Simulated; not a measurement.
# O6Ti2Hg2, PBE: a self-consistent calculation at fixed positions

Program: an electronic-structure code (development build), plane waves with its own PAW datasets. The cell is strained, with displaced atoms. It was generated, and needn't be a real material.

## Input

Lengths are in Å, energies in eV and positions fractional. Keys for the starting density, mixing and convergence are left out.

```yaml
crystal:
  lattice:
    - [2.478185, 4.637196, 0.09633]
    - [-2.748691, 4.793373, -0.076148]
    - [-2.513093, 1.659671, 4.736597]
  atoms:
    - { symbol: O, position: [0.67589, 0.078318, 0.752126] }
    - { symbol: O, position: [0.244426, 0.908428, 0.748785] }
    - { symbol: O, position: [0.83269, 0.500146, 0.752618] }
    - { symbol: O, position: [0.743957, 0.097556, 0.237415] }
    - { symbol: O, position: [0.326407, 0.922524, 0.24865] }
    - { symbol: O, position: [0.162942, 0.501466, 0.253508] }
    - { symbol: Ti, position: [0.997285, 0.996173, 0.005112] }
    - { symbol: Ti, position: [0.497582, 0.007169, 0.497388] }
    - { symbol: Hg, position: [0.243846, 0.505838, 0.745566] }
    - { symbol: Hg, position: [0.740529, 0.507115, 0.244887] }
kpoints:
  mp_grid: { grid: [4, 5, 4], shift: [0.5, 0.0, 0.0] }
magnetization:
  spin_polarized: false
scf:
  occupations: { method: fermi_dirac }
  lower_state_search: "off"
hamiltonian:
  pseudopotentials: { kind: paw }
  xc: pbe
basis:
  ecutwfc: 420
```

## Result

- Free energy: -36033.8862 eV per cell, -3603.3886 eV per atom (its zero depends on the PAW datasets)
- Energy extrapolated to zero smearing: -36033.8862 eV per cell
- Valence electrons: 100
- k-points at the start of the run: 40
- Spin: not polarised

Electrons near each atom are the smooth valence density's integral over a sphere (radii in Å: O 0.95, Ti 1.40, Hg 1.40). The spheres may overlap, only waves up to 11 Å⁻¹ are summed, and the values aren't ionic charges.

| Atom | Electrons |
|---|---|
| O 1 | 5.65 |
| O 2 | 5.70 |
| O 3 | 5.62 |
| O 4 | 5.73 |
| O 5 | 5.66 |
| O 6 | 5.64 |
| Ti 7 | 11.76 |
| Ti 8 | 11.49 |
| Hg 9 | 18.52 |
| Hg 10 | 18.51 |

Long-wave Fourier components of the smooth valence density, as its integral over the cell times exp(-iG·r), in electrons:

| h k l | d, Å | Re | Im |
|---|---|---|---|
| 0 0 1 | 4.812 | 0.55 | -0.41 |
| 1 1 0 | 4.468 | 0.95 | 0.69 |
| 0 1 1 | 4.383 | -0.38 | 0.02 |
| 1 0 0 | 4.324 | 0.23 | 0.10 |
| 0 1 0 | 4.025 | -5.57 | 0.92 |
| 1 1 1 | 3.957 | -5.50 | -0.62 |
| 1 0 -1 | 3.695 | -4.96 | 0.15 |
| 1 0 1 | 2.885 | 31.2 | 2.84 |
| 1 1 -1 | 2.855 | 31.7 | -0.41 |
| 0 1 2 | 2.787 | 30.4 | -0.72 |
| 1 2 1 | 2.762 | 25.4 | 0.15 |
| 2 1 0 | 2.622 | 24.8 | 1.41 |
| 1 -1 -1 | 2.606 | 25.5 | 1.41 |
| 0 1 -1 | 2.518 | 0.91 | 0.45 |

This state isn't known to be the ground state.
